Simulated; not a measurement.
# Mg2Au4Tb4, PBE: a self-consistent calculation at fixed positions

Program: an electronic-structure code (development build), plane waves with its own PAW datasets. The cell is a known structure type with other elements put in, then strained and with its atoms displaced. It was generated, and needn't be a real material.

## Input

Lengths are in Å, energies in eV and positions fractional. Keys for the starting density, mixing and convergence are left out.

```yaml
crystal:
  lattice:
    - [8.026963, -0.039821, 0.119682]
    - [-0.039821, 8.051507, -0.036747]
    - [0.059726, -0.018338, 4.103834]
  atoms:
    - { symbol: Mg, position: [0.014322, 0.001286, 0.008655] }
    - { symbol: Mg, position: [0.504599, 0.500925, 0.007701] }
    - { symbol: Au, position: [0.362702, 0.870217, 0.018304] }
    - { symbol: Au, position: [0.128215, 0.371567, 0.01581] }
    - { symbol: Au, position: [0.637519, 0.140161, 0.993988] }
    - { symbol: Au, position: [0.872172, 0.641211, 0.003229] }
    - { symbol: Tb, position: [0.171926, 0.674965, 0.477359] }
    - { symbol: Tb, position: [0.325639, 0.168493, 0.49935] }
    - { symbol: Tb, position: [0.831891, 0.331778, 0.510328] }
    - { symbol: Tb, position: [0.668173, 0.825663, 0.504873] }
kpoints:
  mp_grid: { grid: [3, 3, 5], shift: [0.5, 0.5, 0.5] }
magnetization:
  spin_polarized: false
scf:
  occupations: { method: fermi_dirac }
  lower_state_search: "off"
hamiltonian:
  pseudopotentials: { kind: paw }
  xc: pbe
basis:
  ecutwfc: 420
```

## Result

- Free energy: -96207.0844 eV per cell, -9620.7084 eV per atom (its zero depends on the PAW datasets)
- Energy extrapolated to zero smearing: -96205.3455 eV per cell
- Valence electrons: 172
- k-points at the start of the run: 23
- Spin: not polarised

Electrons near each atom are the smooth valence density's integral over a sphere (radii in Å: Mg 1.40, Au 1.40, Tb 1.40). The spheres may overlap, only waves up to 11 Å⁻¹ are summed, and the values aren't ionic charges.

| Atom | Electrons |
|---|---|
| Mg 1 | 8.80 |
| Mg 2 | 8.79 |
| Au 3 | 17.87 |
| Au 4 | 17.85 |
| Au 5 | 17.84 |
| Au 6 | 17.86 |
| Tb 7 | 16.82 |
| Tb 8 | 16.80 |
| Tb 9 | 16.81 |
| Tb 10 | 16.79 |

Long-wave Fourier components of the smooth valence density, as its integral over the cell times exp(-iG·r), in electrons:

| h k l | d, Å | Re | Im |
|---|---|---|---|
| 0 1 0 | 8.051 | 0.02 | 0.81 |
| 1 0 0 | 8.024 | 1.76 | -1.11 |
| 1 -1 0 | 5.711 | -27.2 | -2.16 |
| 1 1 0 | 5.656 | -25.3 | -1.76 |
| 0 0 1 | 4.102 | 17.8 | -4.43 |
| 0 2 0 | 4.026 | -22.2 | 0.39 |
| 2 0 0 | 4.012 | -20.2 | -2.13 |
| 1 0 1 | 3.697 | -4.18 | -1.19 |
| 0 1 -1 | 3.668 | -2.94 | -1.21 |
| 0 1 1 | 3.642 | 2.67 | 0.62 |
| 1 -2 0 | 3.612 | -1.24 | -3.42 |
| 1 0 -1 | 3.610 | 6.24 | 1.07 |
| 2 -1 0 | 3.605 | -1.15 | -0.09 |
| 1 2 0 | 3.584 | 0.74 | -2.64 |

This state isn't known to be the ground state.
